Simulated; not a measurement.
# LiMnO2, PBE with spin-orbit coupling: a self-consistent calculation at fixed positions

Program: an electronic-structure code (development build), plane waves with its own PAW datasets. The cell is a known structure type with other elements put in, at an estimated volume. It was generated, and needn't be a real material.

## Input

Lengths are in Å, energies in eV and positions fractional. Keys for the starting density, mixing and convergence are left out.

```yaml
crystal:
  lattice:
    - [1.38674716, 2.40191493, 0.0]
    - [-1.38674716, 2.40191493, 0.0]
    - [0.0, -1.60127363, 4.6933093]
  atoms:
    - { symbol: Li, position: [0.0, 0.0, 0.0] }
    - { symbol: Mn, position: [0.5, 0.5, 0.5], spin: 4.5, spin_axis: [0.0, -0.32291, 0.94643] }
    - { symbol: O, position: [0.2375, 0.2375, 0.7125] }
    - { symbol: O, position: [0.7625, 0.7625, 0.2875] }
kpoints:
  mp_grid: { grid: [7, 7, 4], shift: [0.0, 0.0, 0.0] }
magnetization:
  noncollinear: true
  spin_orbit: true
scf:
  occupations: { method: fermi_dirac }
hamiltonian:
  pseudopotentials: { kind: paw_fr }
  xc: pbe
basis:
  ecutwfc: 420
```

## Result

- Free energy: -5240.5236 eV per cell, -1310.1309 eV per atom (its zero depends on the PAW datasets)
- Energy extrapolated to zero smearing: -5240.5009 eV per cell
- Valence electrons: 30
- k-points at the start of the run: 60
- Spin: spinor wavefunctions
- Total spin moment of the cell: about (0.0, -2.0, 0.0) μB

Electrons near each atom are the smooth valence density's integral over a sphere (radii in Å: Li 1.40, Mn 1.40, O 0.95). The spheres may overlap, only waves up to 11 Å⁻¹ are summed, and the values aren't ionic charges. The spin moments are the program's own, under a smooth weight round each atom that overlaps its neighbours', so an atom can show some of a neighbour's spin and they needn't add up to the total.

| Atom | Electrons | Spin moment (x, y, z), μB |
|---|---|---|
| Li 1 | 3.50 | 0.00, -0.01, 0.00 |
| Mn 2 | 16.38 | 0.00, -1.79, 0.01 |
| O 3 | 5.85 | 0.00, -0.36, 0.00 |
| O 4 | 5.85 | 0.00, -0.36, 0.00 |

Long-wave Fourier components of the smooth valence density, as its integral over the cell times exp(-iG·r), in electrons:

| h k l | d, Å | Re | Im |
|---|---|---|---|
| 0 0 1 | 4.693 | -12.7 | 0.00 |
| 0 1 0 | 2.368 | -6.57 | 0.00 |
| 1 0 0 | 2.368 | -6.57 | 0.00 |
| 1 1 -1 | 2.368 | -6.57 | 0.00 |
| 0 0 2 | 2.347 | 3.75 | 0.00 |
| 0 1 -1 | 2.273 | 3.06 | 0.00 |
| 1 0 -1 | 2.273 | 3.06 | 0.00 |
| 1 1 0 | 2.273 | 3.06 | 0.00 |
| 0 1 1 | 1.984 | 14.7 | 0.00 |
| 1 0 1 | 1.984 | 14.7 | 0.00 |
| 1 1 -2 | 1.984 | 14.7 | 0.00 |
| 1 1 1 | 1.827 | -3.39 | 0.00 |
| 0 1 -2 | 1.827 | -3.39 | 0.00 |
| 1 0 -2 | 1.827 | -3.39 | 0.00 |

This state isn't known to be the ground state.
